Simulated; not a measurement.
# Mg4Bi4Ca2, a composed functional: a self-consistent calculation at fixed positions

Program: an electronic-structure code (development build), plane waves with its own PAW datasets. The cell is a known structure type with other elements put in, at an estimated volume, with no exact symmetry. It was generated, and needn't be a real material.

## Input

Lengths are in Å, energies in eV and positions fractional. Keys for the starting density, mixing and convergence are left out.

```yaml
crystal:
  lattice:
    - [7.34324959, 4.28309914, 0.08583532]
    - [-2.4484453, 4.28430456, -0.03812115]
    - [0.10063305, -0.01337057, 8.06729031]
  atoms:
    - { symbol: Mg, position: [0.150435, 0.501641, 0.615755] }
    - { symbol: Mg, position: [0.684993, 0.991755, 0.624866] }
    - { symbol: Mg, position: [0.319778, 0.016592, 0.380823] }
    - { symbol: Mg, position: [0.85163, 0.510126, 0.355855] }
    - { symbol: Bi, position: [0.174776, 0.541166, 0.253605] }
    - { symbol: Bi, position: [0.667775, 0.9817, 0.236678] }
    - { symbol: Bi, position: [0.3139, 0.00896, 0.725868] }
    - { symbol: Bi, position: [0.824391, 0.517387, 0.76136] }
    - { symbol: Ca, position: [0.99533, 0.012042, 0.99261] }
    - { symbol: Ca, position: [0.498098, 0.483772, 0.006491] }
kpoints:
  mp_grid: { grid: [2, 4, 3], shift: [0.5, 0.5, 0.0] }
magnetization:
  spin_polarized: false
scf:
  occupations: { method: fermi_dirac }
  lower_state_search: "off"
hamiltonian:
  pseudopotentials: { kind: paw }
  xc: { exchange: { rpbe: 0.79, slater: 0.21 }, correlation: vwn5 }
basis:
  ecutwfc: 420
```

## Result

- Free energy: -61075.4224 eV per cell, -6107.5422 eV per atom (its zero depends on the PAW datasets)
- Energy extrapolated to zero smearing: -61075.4221 eV per cell
- Valence electrons: 120
- k-points at the start of the run: 12
- Spin: not polarised

Electrons near each atom are the smooth valence density's integral over a sphere (radii in Å: Mg 1.40, Bi 1.40, Ca 1.40). The spheres may overlap, only waves up to 11 Å⁻¹ are summed, and the values aren't ionic charges.

| Atom | Electrons |
|---|---|
| Mg 1 | 8.83 |
| Mg 2 | 8.76 |
| Mg 3 | 8.85 |
| Mg 4 | 8.78 |
| Bi 5 | 13.07 |
| Bi 6 | 13.01 |
| Bi 7 | 13.03 |
| Bi 8 | 13.03 |
| Ca 9 | 8.31 |
| Ca 10 | 8.30 |

Long-wave Fourier components of the smooth valence density, as its integral over the cell times exp(-iG·r), in electrons:

| h k l | d, Å | Re | Im |
|---|---|---|---|
| 1 0 0 | 8.499 | 3.65 | -0.49 |
| 0 0 1 | 8.065 | -8.61 | -0.96 |
| 1 0 1 | 5.910 | -2.20 | 6.33 |
| 1 0 -1 | 5.793 | -0.50 | 3.62 |
| 0 1 0 | 4.934 | 0.33 | 3.80 |
| 1 1 0 | 4.284 | -23.0 | 1.77 |
| 1 -1 0 | 4.250 | -19.5 | -2.56 |
| 2 0 0 | 4.250 | -27.3 | -0.64 |
| 0 1 -1 | 4.238 | -4.69 | -2.62 |
| 0 1 1 | 4.180 | 1.09 | 0.41 |
| 0 0 2 | 4.033 | -27.6 | -3.03 |
| 1 -1 1 | 3.797 | 38.6 | 4.85 |
| 2 0 1 | 3.791 | 11.2 | -1.96 |
| 1 1 -1 | 3.789 | 8.14 | 1.03 |

This state isn't known to be the ground state.
